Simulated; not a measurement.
# Ca4Sr4Os4, a composed functional: a self-consistent calculation at fixed positions

Program: an electronic-structure code (development build), plane waves with its own PAW datasets. The cell is a known structure type with other elements put in, then strained and with its atoms displaced. It was generated, and needn't be a real material.

## Input

Lengths are in Å, energies in eV and positions fractional. Keys for the starting density, mixing and convergence are left out.

```yaml
crystal:
  lattice:
    - [8.055117, -0.042393, 0.048324]
    - [-0.025825, 4.785675, 0.190808]
    - [0.054629, 0.354088, 9.273388]
  atoms:
    - { symbol: Ca, position: [0.112542, 0.21831, 0.041046] }
    - { symbol: Ca, position: [0.350387, 0.697046, 0.517523] }
    - { symbol: Ca, position: [0.644185, 0.267334, 0.405291] }
    - { symbol: Ca, position: [0.836832, 0.737743, 0.931594] }
    - { symbol: Sr, position: [0.063451, 0.240794, 0.685157] }
    - { symbol: Sr, position: [0.476164, 0.720866, 0.145876] }
    - { symbol: Sr, position: [0.525169, 0.135768, 0.854137] }
    - { symbol: Sr, position: [0.958477, 0.746358, 0.335399] }
    - { symbol: Os, position: [0.24712, 0.247851, 0.434772] }
    - { symbol: Os, position: [0.252689, 0.758258, 0.90338] }
    - { symbol: Os, position: [0.747676, 0.229951, 0.088533] }
    - { symbol: Os, position: [0.717619, 0.644025, 0.623051] }
kpoints:
  mp_grid: { grid: [3, 4, 2], shift: [0.0, 0.5, 0.5] }
magnetization:
  spin_polarized: false
scf:
  occupations: { method: methfessel_paxton, width: 0.1634 }
  lower_state_search: "off"
hamiltonian:
  pseudopotentials: { kind: paw }
  xc:
    exchange: { pbe: { weight: 1.0, kappa: 0.834, mu: 0.1637 } }
    correlation: { pbe: { weight: 1.0, beta: 0.0708 } }
basis:
  ecutwfc: 420
```

## Result

- Free energy: -66422.1169 eV per cell, -5535.1764 eV per atom (its zero depends on the PAW datasets)
- Energy extrapolated to zero smearing: -66422.1268 eV per cell
- Valence electrons: 144
- k-points at the start of the run: 12
- Spin: not polarised

Electrons near each atom are the smooth valence density's integral over a sphere (radii in Å: Ca 1.40, Sr 1.40, Os 1.40). The spheres may overlap, only waves up to 11 Å⁻¹ are summed, and the values aren't ionic charges.

| Atom | Electrons |
|---|---|
| Ca 1 | 8.57 |
| Ca 2 | 8.76 |
| Ca 3 | 8.52 |
| Ca 4 | 8.60 |
| Sr 5 | 8.15 |
| Sr 6 | 8.14 |
| Sr 7 | 8.18 |
| Sr 8 | 8.03 |
| Os 9 | 14.77 |
| Os 10 | 14.69 |
| Os 11 | 14.73 |
| Os 12 | 14.52 |

Long-wave Fourier components of the smooth valence density, as its integral over the cell times exp(-iG·r), in electrons:

| h k l | d, Å | Re | Im |
|---|---|---|---|
| 0 0 1 | 9.251 | 3.86 | 3.08 |
| 1 0 0 | 8.054 | -3.35 | 0.26 |
| 1 0 1 | 6.113 | 7.30 | 6.75 |
| 1 0 -1 | 6.037 | 1.40 | 5.61 |
| 0 1 0 | 4.775 | -4.27 | -1.40 |
| 0 0 2 | 4.626 | 29.1 | 5.35 |
| 0 1 1 | 4.385 | -0.93 | 1.85 |
| 1 -1 0 | 4.128 | 0.59 | -1.44 |
| 0 1 -1 | 4.114 | 26.0 | 4.32 |
| 1 1 0 | 4.087 | 1.94 | -10.3 |
| 1 0 2 | 4.033 | 21.1 | -8.62 |
| 2 0 0 | 4.027 | -30.2 | -7.21 |
| 1 0 -2 | 3.990 | -25.5 | -9.88 |
| 1 -1 -1 | 3.858 | -25.0 | 2.59 |

This state isn't known to be the ground state.
